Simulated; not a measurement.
# N2Li8H2, r2SCAN: a self-consistent calculation at fixed positions

Program: an electronic-structure code (development build), plane waves with its own PAW datasets. The cell is strained, with displaced atoms. It was generated, and needn't be a real material.

## Input

Lengths are in Å, energies in eV and positions fractional. Keys for the starting density, mixing and convergence are left out.

```yaml
crystal:
  lattice:
    - [0.131284, 4.936009, 0.088315]
    - [4.909997, 0.131284, -0.060755]
    - [2.582168, 2.444209, -4.955165]
  atoms:
    - { symbol: "N", position: [0.859576, 0.603992, 0.766731] }
    - { symbol: "N", position: [0.143097, 0.353987, 0.240582] }
    - { symbol: Li, position: [0.825426, 0.970079, 0.436911] }
    - { symbol: Li, position: [0.481175, 0.749748, 0.910772] }
    - { symbol: Li, position: [0.241337, 0.58524, 0.421416] }
    - { symbol: Li, position: [0.105235, 0.330995, 0.939513] }
    - { symbol: Li, position: [0.169282, 0.011449, 0.556585] }
    - { symbol: Li, position: [0.519664, 0.26083, 0.06624] }
    - { symbol: Li, position: [0.781, 0.440089, 0.543029] }
    - { symbol: Li, position: [0.902589, 0.64929, 0.080599] }
    - { symbol: H, position: [0.405747, 0.16145, 0.731073] }
    - { symbol: H, position: [0.631633, 0.857731, 0.22078] }
kpoints:
  mp_grid: { grid: [4, 4, 4], shift: [0.5, 0.5, 0.5] }
magnetization:
  spin_polarized: false
scf:
  occupations: { method: fermi_dirac }
  lower_state_search: "off"
hamiltonian:
  pseudopotentials: { kind: paw }
  xc: r2scan
basis:
  ecutwfc: 500
```

## Result

- Free energy: -2447.6662 eV per cell, -203.9722 eV per atom (its zero depends on the PAW datasets)
- Energy extrapolated to zero smearing: -2447.6662 eV per cell
- Valence electrons: 36
- k-points at the start of the run: 32
- Spin: not polarised

Electrons near each atom are the smooth valence density's integral over a sphere (radii in Å: N 1.02, Li 1.40, H 0.66). The spheres may overlap, only waves up to 11 Å⁻¹ are summed, and the values aren't ionic charges.

| Atom | Electrons |
|---|---|
| N 1 | 4.79 |
| N 2 | 4.83 |
| Li 3 | 3.13 |
| Li 4 | 3.19 |
| Li 5 | 3.02 |
| Li 6 | 3.38 |
| Li 7 | 3.20 |
| Li 8 | 3.45 |
| Li 9 | 3.14 |
| Li 10 | 3.28 |
| H 11 | 0.64 |
| H 12 | 0.65 |

Long-wave Fourier components of the smooth valence density, as its integral over the cell times exp(-iG·r), in electrons:

| h k l | d, Å | Re | Im |
|---|---|---|---|
| 0 0 1 | 4.965 | 0.54 | -0.53 |
| 1 0 0 | 4.481 | 6.27 | 0.05 |
| 0 1 1 | 4.443 | -7.71 | -0.87 |
| 0 1 0 | 4.352 | -7.55 | -0.52 |
| 1 0 1 | 4.351 | -7.48 | -0.49 |
| 1 1 1 | 3.574 | -0.44 | 0.21 |
| 1 -1 0 | 3.386 | 1.07 | -0.26 |
| 1 1 0 | 2.911 | -8.89 | -0.81 |
| 1 1 2 | 2.890 | 7.71 | 0.94 |
| 1 -1 -1 | 2.856 | -7.39 | 1.15 |
| 1 0 -1 | 2.796 | 1.06 | 0.52 |
| 0 1 2 | 2.777 | 0.04 | -0.51 |
| 1 -1 1 | 2.743 | 6.76 | -0.56 |
| 0 1 -1 | 2.711 | 0.44 | -0.25 |

This state isn't known to be the ground state.
